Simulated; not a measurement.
# Ba2H2I2, PBE: a self-consistent calculation at fixed positions

Program: an electronic-structure code (development build), plane waves with its own PAW datasets. The cell matches entry 9009160 of the Crystallography Open Database, at 1.007 times its volume per atom.

## Input

Lengths are in Å, energies in eV and positions fractional. Keys for the starting density, mixing and convergence are left out.

```yaml
crystal:
  lattice:
    - [4.838609, 0.0, 0.0]
    - [0.0, 4.838609, 0.0]
    - [0.0, 0.0, 7.884287]
  atoms:
    - { symbol: Ba, position: [0.0, 0.5, 0.19] }
    - { symbol: Ba, position: [0.5, 0.0, 0.81] }
    - { symbol: H, position: [0.0, 0.0, 0.0] }
    - { symbol: H, position: [0.5, 0.5, 0.0] }
    - { symbol: I, position: [0.0, 0.5, 0.68] }
    - { symbol: I, position: [0.5, 0.0, 0.32] }
kpoints:
  mp_grid: { grid: [4, 4, 3], shift: [0.0, 0.0, 0.0] }
magnetization:
  spin_polarized: false
scf:
  occupations: { method: fermi_dirac }
  lower_state_search: "off"
hamiltonian:
  pseudopotentials: { kind: paw }
  xc: pbe
basis:
  ecutwfc: 420
```

## Result

- Free energy: -26963.8845 eV per cell, -4493.9807 eV per atom (its zero depends on the PAW datasets)
- Energy extrapolated to zero smearing: -26963.8845 eV per cell
- Valence electrons: 56
- k-points at the start of the run: 12
- Spin: not polarised

Electrons near each atom are the smooth valence density's integral over a sphere (radii in Å: Ba 1.40, H 0.66, I 1.40). The spheres may overlap, only waves up to 11 Å⁻¹ are summed, and the values aren't ionic charges.

| Atom | Electrons |
|---|---|
| Ba 1 | 7.31 |
| Ba 2 | 7.31 |
| H 3 | 0.61 |
| H 4 | 0.61 |
| I 5 | 15.14 |
| I 6 | 15.14 |

Long-wave Fourier components of the smooth valence density, as its integral over the cell times exp(-iG·r), in electrons:

| h k l | d, Å | Re | Im |
|---|---|---|---|
| 0 0 1 | 7.884 | -5.15 | 0.00 |
| 0 1 1 | 4.124 | 0.00 | -13.1 |
| 0 1 -1 | 4.124 | 0.00 | 13.1 |
| 1 0 1 | 4.124 | 0.00 | 13.1 |
| 1 0 -1 | 4.124 | 0.00 | -13.1 |
| 0 0 2 | 3.942 | -21.2 | 0.00 |
| 1 1 0 | 3.421 | -29.2 | 0.00 |
| 1 -1 0 | 3.421 | -29.2 | 0.00 |
| 1 1 1 | 3.139 | 7.95 | 0.00 |
| 1 1 -1 | 3.139 | 7.95 | 0.00 |
| 1 -1 1 | 3.139 | 7.95 | 0.00 |
| 1 -1 -1 | 3.139 | 7.95 | 0.00 |
| 0 1 2 | 3.056 | 0.00 | 20.7 |
| 0 1 -2 | 3.056 | 0.00 | -20.7 |

This state isn't known to be the ground state.
